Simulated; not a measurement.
# O8S2Cd, a composed functional: a self-consistent calculation at fixed positions

Program: an electronic-structure code (development build), plane waves with its own PAW datasets. The cell is a crystal's, with a point defect. It was generated, and needn't be a real material.

## Input

Lengths are in Å, energies in eV and positions fractional. Keys for the starting density, mixing and convergence are left out.

```yaml
crystal:
  lattice:
    - [4.571127, -0.010785, 5.0e-06]
    - [-0.010833, 4.632996, 0.012963]
    - [8.0e-06, 0.018014, 6.428737]
  atoms:
    - { symbol: O, position: [0.347205, 0.664499, 0.998305] }
    - { symbol: O, position: [0.660011, 0.181504, 0.498055] }
    - { symbol: S, position: [0.688328, 0.725914, 0.006528] }
    - { symbol: S, position: [0.353345, 0.229403, 0.504362] }
    - { symbol: O, position: [0.689015, 0.034233, 0.997664] }
    - { symbol: O, position: [0.317233, 0.534408, 0.501673] }
    - { symbol: Cd, position: [0.879619, 0.746033, 0.492796] }
    - { symbol: O, position: [0.795378, 0.607295, 0.186273] }
    - { symbol: O, position: [0.803396, 0.576182, 0.824575] }
    - { symbol: O, position: [0.199323, 0.104198, 0.673755] }
    - { symbol: O, position: [0.203087, 0.089299, 0.329309] }
kpoints:
  mp_grid: { grid: [4, 4, 3], shift: [0.0, 0.5, 0.5] }
magnetization:
  spin_polarized: false
scf:
  occupations: { method: fermi_dirac }
  lower_state_search: "off"
hamiltonian:
  pseudopotentials: { kind: paw }
  xc: { exchange: slater, correlation: vwn5 }
basis:
  ecutwfc: 420
```

## Result

- Free energy: -14289.8991 eV per cell, -1299.0817 eV per atom (its zero depends on the PAW datasets)
- Energy extrapolated to zero smearing: -14289.7272 eV per cell
- Valence electrons: 80
- k-points at the start of the run: 24
- Spin: not polarised

Electrons near each atom are the smooth valence density's integral over a sphere (radii in Å: O 0.95, S 1.32, Cd 1.40). The spheres may overlap, only waves up to 11 Å⁻¹ are summed, and the values aren't ionic charges.

| Atom | Electrons |
|---|---|
| O 1 | 5.58 |
| O 2 | 5.98 |
| S 3 | 10.62 |
| S 4 | 11.14 |
| O 5 | 5.85 |
| O 6 | 5.99 |
| Cd 7 | 18.67 |
| O 8 | 6.07 |
| O 9 | 5.86 |
| O 10 | 5.93 |
| O 11 | 5.84 |

Long-wave Fourier components of the smooth valence density, as its integral over the cell times exp(-iG·r), in electrons:

| h k l | d, Å | Re | Im |
|---|---|---|---|
| 0 0 1 | 6.429 | -18.4 | -0.84 |
| 0 1 0 | 4.633 | -1.10 | 15.7 |
| 1 0 0 | 4.571 | 4.67 | 11.9 |
| 0 1 1 | 3.769 | -0.71 | 1.95 |
| 0 1 -1 | 3.749 | -4.67 | 2.98 |
| 1 0 1 | 3.725 | -9.36 | 3.95 |
| 1 0 -1 | 3.725 | -11.3 | 4.48 |
| 1 -1 0 | 3.262 | 15.3 | -14.2 |
| 1 1 0 | 3.246 | -15.1 | 7.06 |
| 0 0 2 | 3.214 | 26.2 | 1.65 |
| 1 -1 -1 | 2.913 | -10.6 | 15.7 |
| 1 -1 1 | 2.904 | -12.0 | 13.5 |
| 1 1 1 | 2.902 | 6.77 | -12.4 |
| 1 1 -1 | 2.893 | 5.54 | -13.8 |

This state isn't known to be the ground state.
